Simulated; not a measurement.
# Nb2Cr4, PBE: a self-consistent calculation at fixed positions

Program: an electronic-structure code (development build), plane waves with its own PAW datasets. The cell is strained, with displaced atoms. It was generated, and needn't be a real material.

## Input

Lengths are in Å, energies in eV and positions fractional. Keys for the starting density, mixing and convergence are left out.

```yaml
crystal:
  lattice:
    - [0.000201, 3.465777, 3.468065]
    - [3.466031, 0.001006, 3.467261]
    - [3.464657, 3.463599, 0.00238]
  atoms:
    - { symbol: Nb, position: [0.983965, 0.986629, 0.966414] }
    - { symbol: Nb, position: [0.152008, 0.297859, 0.319967] }
    - { symbol: Cr, position: [0.571263, 0.64001, 0.712921] }
    - { symbol: Cr, position: [0.117644, 0.626856, 0.654017] }
    - { symbol: Cr, position: [0.590612, 0.549799, 0.17474] }
    - { symbol: Cr, position: [0.616729, 0.120376, 0.648847] }
kpoints:
  mp_grid: { grid: [5, 5, 5], shift: [0.0, 0.0, 0.0] }
magnetization:
  spin_polarized: false
scf:
  occupations: { method: fermi_dirac }
  lower_state_search: "off"
hamiltonian:
  pseudopotentials: { kind: paw }
  xc: pbe
basis:
  ecutwfc: 420
```

## Result

- Free energy: -22613.5740 eV per cell, -3768.9290 eV per atom (its zero depends on the PAW datasets)
- Energy extrapolated to zero smearing: -22613.4631 eV per cell
- Valence electrons: 82
- k-points at the start of the run: 63
- Spin: not polarised

Electrons near each atom are the smooth valence density's integral over a sphere (radii in Å: Nb 1.40, Cr 1.40). The spheres may overlap, only waves up to 11 Å⁻¹ are summed, and the values aren't ionic charges.

| Atom | Electrons |
|---|---|
| Nb 1 | 11.61 |
| Nb 2 | 11.56 |
| Cr 3 | 14.20 |
| Cr 4 | 14.01 |
| Cr 5 | 14.18 |
| Cr 6 | 14.07 |

Long-wave Fourier components of the smooth valence density, as its integral over the cell times exp(-iG·r), in electrons:

| h k l | d, Å | Re | Im |
|---|---|---|---|
| 1 1 1 | 4.003 | -2.50 | -6.70 |
| 1 0 0 | 4.003 | -5.37 | 4.35 |
| 0 1 0 | 4.001 | -11.1 | 4.50 |
| 0 0 1 | 3.999 | -5.46 | 12.8 |
| 1 1 0 | 3.466 | 8.16 | 1.61 |
| 0 1 1 | 3.465 | -6.91 | 9.74 |
| 1 0 1 | 3.464 | -1.08 | 1.19 |
| 2 1 1 | 2.451 | 7.83 | 9.92 |
| 1 2 1 | 2.451 | 7.16 | 8.56 |
| 1 -1 0 | 2.450 | 7.42 | 4.92 |
| 1 0 -1 | 2.450 | 5.89 | 5.89 |
| 1 1 2 | 2.450 | 10.8 | 1.46 |
| 0 1 -1 | 2.449 | 11.8 | -2.10 |
| 2 2 1 | 2.091 | 11.2 | -19.0 |

This state isn't known to be the ground state.
